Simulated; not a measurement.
# Cm2Cl6, r2SCAN: a self-consistent calculation at fixed positions

Program: an electronic-structure code (development build), plane waves with its own PAW datasets. The cell is strained, with displaced atoms. It was generated, and needn't be a real material.

## Input

Lengths are in Å, energies in eV and positions fractional. Keys for the starting density, mixing and convergence are left out.

```yaml
crystal:
  lattice:
    - [3.739124, 6.323643, -0.012509]
    - [-3.656203, 6.275769, -0.160312]
    - [0.08388, -0.056625, 4.022494]
  atoms:
    - { symbol: Cm, position: [0.333929, 0.3324, 0.251443] }
    - { symbol: Cm, position: [0.669856, 0.664733, 0.747548] }
    - { symbol: Cl, position: [0.386668, 0.910739, 0.268696] }
    - { symbol: Cl, position: [0.089571, 0.297443, 0.75586] }
    - { symbol: Cl, position: [0.711131, 0.381976, 0.260276] }
    - { symbol: Cl, position: [0.622803, 0.081088, 0.757848] }
    - { symbol: Cl, position: [0.905746, 0.696172, 0.255881] }
    - { symbol: Cl, position: [0.299172, 0.613745, 0.739279] }
kpoints:
  mp_grid: { grid: [3, 3, 5], shift: [0.5, 0.0, 0.5] }
magnetization:
  spin_polarized: true
scf:
  occupations: { method: fermi_dirac }
hamiltonian:
  pseudopotentials: { kind: paw }
  xc: r2scan
basis:
  ecutwfc: 500
```

## Result

- Free energy: -38919.9447 eV per cell, -4864.9931 eV per atom (its zero depends on the PAW datasets)
- Energy extrapolated to zero smearing: -38919.9447 eV per cell
- Valence electrons: 78
- k-points at the start of the run: 23
- Spin: collinear
- Total spin moment of the cell: about 14.0 μB

Electrons near each atom are the smooth valence density's integral over a sphere (radii in Å: Cm 1.40, Cl 1.28). The spheres may overlap, only waves up to 11 Å⁻¹ are summed, and the values aren't ionic charges. The spin moments are the program's own, from other spheres that don't overlap.

| Atom | Electrons | Spin moment, μB |
|---|---|---|
| Cm 1 | 15.23 | 6.68 |
| Cm 2 | 15.26 | 6.67 |
| Cl 3 | 6.31 | 0.00 |
| Cl 4 | 6.31 | 0.00 |
| Cl 5 | 6.31 | 0.00 |
| Cl 6 | 6.30 | 0.00 |
| Cl 7 | 6.33 | 0.00 |
| Cl 8 | 6.31 | 0.00 |

Long-wave Fourier components of the smooth valence density, as its integral over the cell times exp(-iG·r), in electrons:

| h k l | d, Å | Re | Im |
|---|---|---|---|
| 1 0 0 | 6.413 | -16.9 | 0.72 |
| 0 1 0 | 6.335 | -17.4 | -0.06 |
| 1 1 0 | 6.297 | -17.8 | -0.48 |
| 0 0 1 | 4.019 | -1.27 | 0.03 |
| 1 -1 0 | 3.695 | 12.5 | 0.17 |
| 2 1 0 | 3.672 | 12.6 | -0.77 |
| 1 2 0 | 3.629 | 12.9 | 0.06 |
| 0 1 -1 | 3.472 | 12.4 | -0.77 |
| 1 0 1 | 3.438 | -11.2 | 0.41 |
| 1 1 -1 | 3.432 | -11.6 | 0.31 |
| 1 0 -1 | 3.373 | 12.1 | 0.06 |
| 1 1 1 | 3.345 | 10.9 | 0.74 |
| 0 1 1 | 3.320 | -11.3 | -0.66 |
| 2 0 0 | 3.207 | -13.1 | 0.70 |

This state isn't known to be the ground state. An open f shell has many self-consistent states, and a run often ends in a higher one.
